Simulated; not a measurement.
# O4K4Ag4, r2SCAN: a self-consistent calculation at fixed positions

Program: an electronic-structure code (development build), plane waves with its own PAW datasets. The cell is a slab in vacuum. It was generated, and needn't be a real material.

## Input

Lengths are in Å, energies in eV and positions fractional. Keys for the starting density, mixing and convergence are left out.

```yaml
crystal:
  lattice:
    - [7.535918, 0.0, 0.0]
    - [1.923215, 4.954347, 0.0]
    - [0.0, 0.0, 17.492054]
  atoms:
    - { symbol: O, position: [0.291753, 0.733687, 0.1706] }
    - { symbol: O, position: [0.305338, 0.201342, 0.338085] }
    - { symbol: O, position: [0.706828, 0.502104, 0.337028] }
    - { symbol: O, position: [0.714971, 0.047235, 0.173826] }
    - { symbol: K, position: [0.679952, 0.005693, 0.321729] }
    - { symbol: K, position: [0.680728, 0.542856, 0.182772] }
    - { symbol: K, position: [0.322179, 0.240188, 0.188591] }
    - { symbol: K, position: [0.32335, 0.701387, 0.327601] }
    - { symbol: Ag, position: [0.283421, 0.782543, 0.059031] }
    - { symbol: Ag, position: [0.021155, 0.357847, 0.340964] }
    - { symbol: Ag, position: [0.706517, 0.078402, 0.054046] }
    - { symbol: Ag, position: [0.010723, 0.88017, 0.177658] }
kpoints:
  mp_grid: { grid: [3, 4, 1], shift: [0.0, 0.5, 0.0] }
magnetization:
  spin_polarized: false
scf:
  occupations: { method: cold, width: 0.2345 }
  lower_state_search: "off"
hamiltonian:
  pseudopotentials: { kind: paw }
  xc: r2scan
basis:
  ecutwfc: 500
```

## Result

- Free energy: -38854.6800 eV per cell, -3237.8900 eV per atom (its zero depends on the PAW datasets)
- Energy extrapolated to zero smearing: -38854.6712 eV per cell
- Valence electrons: 136
- k-points at the start of the run: 6
- Spin: not polarised

Electrons near each atom are the smooth valence density's integral over a sphere (radii in Å: O 0.95, K 1.40, Ag 1.40). The spheres may overlap, only waves up to 11 Å⁻¹ are summed, and the values aren't ionic charges.

| Atom | Electrons |
|---|---|
| O 1 | 5.67 |
| O 2 | 5.56 |
| O 3 | 5.48 |
| O 4 | 5.60 |
| K 5 | 7.89 |
| K 6 | 7.89 |
| K 7 | 7.90 |
| K 8 | 7.88 |
| Ag 9 | 18.07 |
| Ag 10 | 18.09 |
| Ag 11 | 17.94 |
| Ag 12 | 18.26 |

Long-wave Fourier components of the smooth valence density, as its integral over the cell times exp(-iG·r), in electrons:

| h k l | d, Å | Re | Im |
|---|---|---|---|
| 0 0 1 | 17.492 | 31.4 | -98.3 |
| 0 0 2 | 8.746 | -24.4 | -19.0 |
| 1 0 0 | 7.025 | 6.33 | -3.35 |
| 1 0 1 | 6.519 | -11.5 | -8.37 |
| 1 0 -1 | 6.519 | -5.29 | 10.4 |
| 0 0 3 | 5.831 | 17.3 | -20.5 |
| 1 0 2 | 5.477 | -11.3 | 7.17 |
| 1 0 -2 | 5.477 | -12.5 | -3.98 |
| 1 1 0 | 4.987 | 19.6 | 8.86 |
| 0 1 0 | 4.954 | 18.4 | 6.40 |
| 1 1 1 | 4.796 | 33.0 | 11.8 |
| 1 1 -1 | 4.796 | 26.3 | 28.1 |
| 0 1 1 | 4.767 | 28.6 | 11.4 |
| 0 1 -1 | 4.767 | 24.2 | 26.3 |

This state isn't known to be the ground state.
